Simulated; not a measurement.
# LaAg, r2SCAN: a self-consistent calculation at fixed positions

Program: an electronic-structure code (development build), plane waves with its own PAW datasets. The cell matches entry 9008798 of the Crystallography Open Database, at 1.077 times its volume per atom.

## Input

Lengths are in Å, energies in eV and positions fractional. Keys for the starting density, mixing and convergence are left out.

```yaml
crystal:
  lattice:
    - [3.854362, 0.0, 0.0]
    - [0.0, 3.854362, 0.0]
    - [0.0, 0.0, 3.854362]
  atoms:
    - { symbol: La, position: [0.5, 0.5, 0.5] }
    - { symbol: Ag, position: [0.0, 0.0, 0.0] }
kpoints:
  mp_grid: { grid: [5, 5, 5], shift: [0.0, 0.0, 0.0] }
magnetization:
  spin_polarized: false
scf:
  occupations: { method: fermi_dirac }
  lower_state_search: "off"
hamiltonian:
  pseudopotentials: { kind: paw }
  xc: r2scan
basis:
  ecutwfc: 500
```

## Result

- Free energy: -13869.1596 eV per cell, -6934.5798 eV per atom (its zero depends on the PAW datasets)
- Energy extrapolated to zero smearing: -13869.1265 eV per cell
- Valence electrons: 30
- k-points at the start of the run: 10
- Spin: not polarised

Electrons near each atom are the smooth valence density's integral over a sphere (radii in Å: La 1.40, Ag 1.40). The spheres may overlap, only waves up to 11 Å⁻¹ are summed, and the values aren't ionic charges.

| Atom | Electrons |
|---|---|
| La 1 | 8.14 |
| Ag 2 | 18.09 |

Long-wave Fourier components of the smooth valence density, as its integral over the cell times exp(-iG·r), in electrons:

| h k l | d, Å | Re | Im |
|---|---|---|---|
| 0 0 1 | 3.854 | 9.14 | 0.00 |
| 0 1 0 | 3.854 | 9.14 | 0.00 |
| 1 0 0 | 3.854 | 9.14 | 0.00 |
| 0 1 1 | 2.725 | 15.0 | 0.00 |
| 0 1 -1 | 2.725 | 15.0 | 0.00 |
| 1 0 1 | 2.725 | 15.0 | 0.00 |
| 1 0 -1 | 2.725 | 15.0 | 0.00 |
| 1 1 0 | 2.725 | 15.0 | 0.00 |
| 1 -1 0 | 2.725 | 15.0 | 0.00 |
| 1 1 1 | 2.225 | 7.32 | 0.00 |
| 1 1 -1 | 2.225 | 7.32 | 0.00 |
| 1 -1 1 | 2.225 | 7.32 | 0.00 |
| 1 -1 -1 | 2.225 | 7.32 | 0.00 |
| 0 0 2 | 1.927 | 9.07 | 0.00 |

This state isn't known to be the ground state.
